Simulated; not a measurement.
# Al4P4Ce, PBE: a self-consistent calculation at fixed positions

Program: an electronic-structure code (development build), plane waves with its own PAW datasets. The cell is a crystal's, with a point defect. It was generated, and needn't be a real material.

## Input

Lengths are in Å, energies in eV and positions fractional. Keys for the starting density, mixing and convergence are left out.

```yaml
crystal:
  lattice:
    - [-5.870749, 0.015813, 0.087547]
    - [-0.087547, -0.007362, 5.916275]
    - [-2.994961, 5.85533, 2.994549]
  atoms:
    - { symbol: Al, position: [0.995903, 0.037851, 0.990777] }
    - { symbol: Al, position: [0.545161, 0.528793, 0.955428] }
    - { symbol: Al, position: [0.255931, 0.732742, 0.484988] }
    - { symbol: Al, position: [0.737083, 0.242672, 0.517955] }
    - { symbol: P, position: [0.665593, 0.080026, 0.246981] }
    - { symbol: P, position: [0.120906, 0.662824, 0.228031] }
    - { symbol: P, position: [0.844872, 0.909733, 0.726271] }
    - { symbol: P, position: [0.396799, 0.336672, 0.758499] }
    - { symbol: Ce, position: [0.24048, 0.261136, 0.488388] }
kpoints:
  mp_grid: { grid: [4, 4, 3], shift: [0.5, 0.0, 0.5] }
magnetization:
  spin_polarized: false
scf:
  occupations: { method: fermi_dirac }
  lower_state_search: "off"
hamiltonian:
  pseudopotentials: { kind: paw }
  xc: pbe
basis:
  ecutwfc: 420
```

## Result

- Free energy: -11748.8124 eV per cell, -1305.4236 eV per atom (its zero depends on the PAW datasets)
- Energy extrapolated to zero smearing: -11748.6668 eV per cell
- Valence electrons: 44
- k-points at the start of the run: 24
- Spin: not polarised

Electrons near each atom are the smooth valence density's integral over a sphere (radii in Å: Al 1.40, P 1.39, Ce 1.40). The spheres may overlap, only waves up to 11 Å⁻¹ are summed, and the values aren't ionic charges.

| Atom | Electrons |
|---|---|
| Al 1 | 2.33 |
| Al 2 | 1.92 |
| Al 3 | 2.01 |
| Al 4 | 2.41 |
| P 5 | 4.57 |
| P 6 | 4.50 |
| P 7 | 4.75 |
| P 8 | 4.68 |
| Ce 9 | 9.75 |

Long-wave Fourier components of the smooth valence density, as its integral over the cell times exp(-iG·r), in electrons:

| h k l | d, Å | Re | Im |
|---|---|---|---|
| 0 0 1 | 5.851 | -8.94 | 0.00 |
| 0 1 0 | 5.284 | 1.78 | -8.51 |
| 0 1 1 | 5.273 | 2.25 | 7.92 |
| 1 0 1 | 5.258 | -1.57 | 6.14 |
| 1 0 0 | 5.235 | 0.35 | -6.52 |
| 1 1 1 | 4.229 | 7.16 | -0.84 |
| 1 -1 0 | 4.105 | 6.93 | 2.13 |
| 1 1 2 | 3.431 | -1.69 | -9.92 |
| 1 1 0 | 3.424 | -2.46 | 9.02 |
| 1 -1 1 | 3.369 | -2.63 | 7.11 |
| 1 -1 -1 | 3.352 | -3.84 | -8.95 |
| 0 1 -1 | 3.260 | -1.23 | 5.30 |
| 1 0 2 | 3.257 | 1.84 | -6.96 |
| 0 1 2 | 3.252 | -0.42 | -5.98 |

This state isn't known to be the ground state.
